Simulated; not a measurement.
# Cs2Y2Zn2Te6, r2SCAN: a self-consistent calculation at fixed positions

Program: an electronic-structure code (development build), plane waves with its own PAW datasets. The cell is a slab in vacuum. It was generated, and needn't be a real material.

## Input

Lengths are in Å, energies in eV and positions fractional. Keys for the starting density, mixing and convergence are left out.

```yaml
crystal:
  lattice:
    - [10.150896, 0.0, 0.0]
    - [2.458872, 12.125151, 0.0]
    - [0.0, 0.0, 13.944027]
  atoms:
    - { symbol: Cs, position: [0.669066, 0.795757, 0.142212] }
    - { symbol: Cs, position: [0.666444, 0.302431, 0.168552] }
    - { symbol: "Y", position: [0.05014, 0.006076, 0.019619] }
    - { symbol: "Y", position: [0.152721, 0.522104, 0.144495] }
    - { symbol: Zn, position: [0.235533, 0.824458, 0.177111] }
    - { symbol: Zn, position: [0.010594, 0.291902, 0.094483] }
    - { symbol: Te, position: [0.295619, 0.977439, 0.090381] }
    - { symbol: Te, position: [0.897525, 0.468432, 0.163922] }
    - { symbol: Te, position: [0.908778, 0.13906, 0.196227] }
    - { symbol: Te, position: [0.363597, 0.624648, 0.131304] }
    - { symbol: Te, position: [0.964156, 0.788463, 0.133012] }
    - { symbol: Te, position: [0.250201, 0.297047, 0.165636] }
kpoints:
  mp_grid: { grid: [2, 2, 1], shift: [0.5, 0.0, 0.0] }
magnetization:
  spin_polarized: false
scf:
  occupations: { method: cold, width: 0.0141 }
  lower_state_search: "off"
hamiltonian:
  pseudopotentials: { kind: paw }
  xc: r2scan
basis:
  ecutwfc: 500
```

## Result

- Free energy: -67715.7235 eV per cell, -5642.9770 eV per atom (its zero depends on the PAW datasets)
- Energy extrapolated to zero smearing: -67715.7235 eV per cell
- Valence electrons: 160
- k-points at the start of the run: 2
- Spin: not polarised

Electrons near each atom are the smooth valence density's integral over a sphere (radii in Å: Cs 1.40, Y 1.40, Zn 1.40, Te 1.40). The spheres may overlap, only waves up to 11 Å⁻¹ are summed, and the values aren't ionic charges.

| Atom | Electrons |
|---|---|
| Cs 1 | 6.73 |
| Cs 2 | 6.76 |
| Y 3 | 8.83 |
| Y 4 | 8.90 |
| Zn 5 | 11.14 |
| Zn 6 | 11.23 |
| Te 7 | 14.29 |
| Te 8 | 14.29 |
| Te 9 | 14.17 |
| Te 10 | 14.25 |
| Te 11 | 14.15 |
| Te 12 | 14.20 |

Long-wave Fourier components of the smooth valence density, as its integral over the cell times exp(-iG·r), in electrons:

| h k l | d, Å | Re | Im |
|---|---|---|---|
| 0 0 1 | 13.944 | 96.4 | -114 |
| 0 1 0 | 12.125 | -0.02 | -1.32 |
| 1 0 0 | 9.948 | 45.3 | -30.4 |
| 0 1 1 | 9.150 | 1.73 | 11.5 |
| 0 1 -1 | 9.150 | 7.49 | -5.09 |
| 1 1 0 | 8.572 | 14.4 | -19.8 |
| 1 0 1 | 8.098 | 10.2 | -53.8 |
| 1 0 -1 | 8.098 | 44.9 | 6.37 |
| 1 1 1 | 7.302 | -2.00 | -23.7 |
| 1 1 -1 | 7.302 | 16.8 | -6.98 |
| 1 -1 0 | 7.036 | -6.47 | 9.39 |
| 0 0 2 | 6.972 | -22.7 | -120 |
| 1 -1 1 | 6.282 | 9.53 | 11.7 |
| 1 -1 -1 | 6.282 | -11.5 | -7.58 |

This state isn't known to be the ground state.
